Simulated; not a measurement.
# S3PdSr2, HSE06: a self-consistent calculation at fixed positions

Program: an electronic-structure code (development build), plane waves with its own PAW datasets. The cell is a known structure type with other elements put in, at an estimated volume. It was generated, and needn't be a real material.

## Input

Lengths are in Å, energies in eV and positions fractional. Keys for the starting density, mixing and convergence are left out.

```yaml
crystal:
  lattice:
    - [0.0, 3.931343, 0.0]
    - [4.426787, 0.0, 0.0]
    - [2.213394, 1.965671, -7.135626]
  atoms:
    - { symbol: S, position: [0.0, 0.5, 0.0] }
    - { symbol: Pd, position: [0.0, 0.0, 0.0], spin: 1.0 }
    - { symbol: S, position: [0.161, 0.161, 0.678] }
    - { symbol: S, position: [0.839, 0.839, 0.322] }
    - { symbol: Sr, position: [0.353, 0.353, 0.294] }
    - { symbol: Sr, position: [0.647, 0.647, 0.706] }
kpoints:
  mp_grid: { grid: [3, 3, 2], shift: [0, 0, 0] }
magnetization:
  spin_polarized: true
scf:
  occupations: { method: fermi_dirac }
hamiltonian:
  pseudopotentials: { kind: paw }
  xc: hse06
basis:
  ecutwfc: 420
```

## Result

The hybrid ran on the mesh above. Its free energy and density were then corrected to a 5×4×3 mesh, by adding the change that a PBE run showed between the two meshes.

- Free energy: -16785.4690 eV per cell, -2797.5782 eV per atom (its zero depends on the PAW datasets)
- Valence electrons: 56
- k-points at the start of the run: 10
- Spin: collinear, with every site's spin moment under 0.01 μB

Electrons near each atom are the smooth valence density's integral over a sphere (radii in Å: S 1.32, Pd 1.40, Sr 1.40). The spheres may overlap, only waves up to 11 Å⁻¹ are summed, and the values aren't ionic charges.

| Atom | Electrons |
|---|---|
| S 1 | 5.79 |
| Pd 2 | 17.75 |
| S 3 | 5.54 |
| S 4 | 5.54 |
| Sr 5 | 8.13 |
| Sr 6 | 8.13 |

Long-wave Fourier components of the smooth valence density, as its integral over the cell times exp(-iG·r), in electrons:

| h k l | d, Å | Re | Im |
|---|---|---|---|
| 0 0 1 | 7.136 | 12.5 | 0.00 |
| 0 1 0 | 4.228 | 6.72 | 0.00 |
| 0 1 1 | 4.228 | 6.72 | 0.00 |
| 1 0 0 | 3.790 | 13.9 | 0.00 |
| 1 0 1 | 3.790 | 13.9 | 0.00 |
| 0 0 2 | 3.568 | 2.67 | 0.00 |
| 0 1 2 | 3.241 | 12.6 | 0.00 |
| 0 1 -1 | 3.241 | 12.6 | 0.00 |
| 1 0 2 | 3.030 | 17.7 | 0.00 |
| 1 0 -1 | 3.030 | 17.7 | 0.00 |
| 1 1 1 | 2.939 | 23.0 | 0.00 |
| 1 -1 0 | 2.939 | 23.0 | 0.00 |
| 1 -1 1 | 2.718 | 4.28 | 0.00 |
| 1 1 0 | 2.718 | 4.28 | 0.00 |

This state isn't known to be the ground state.
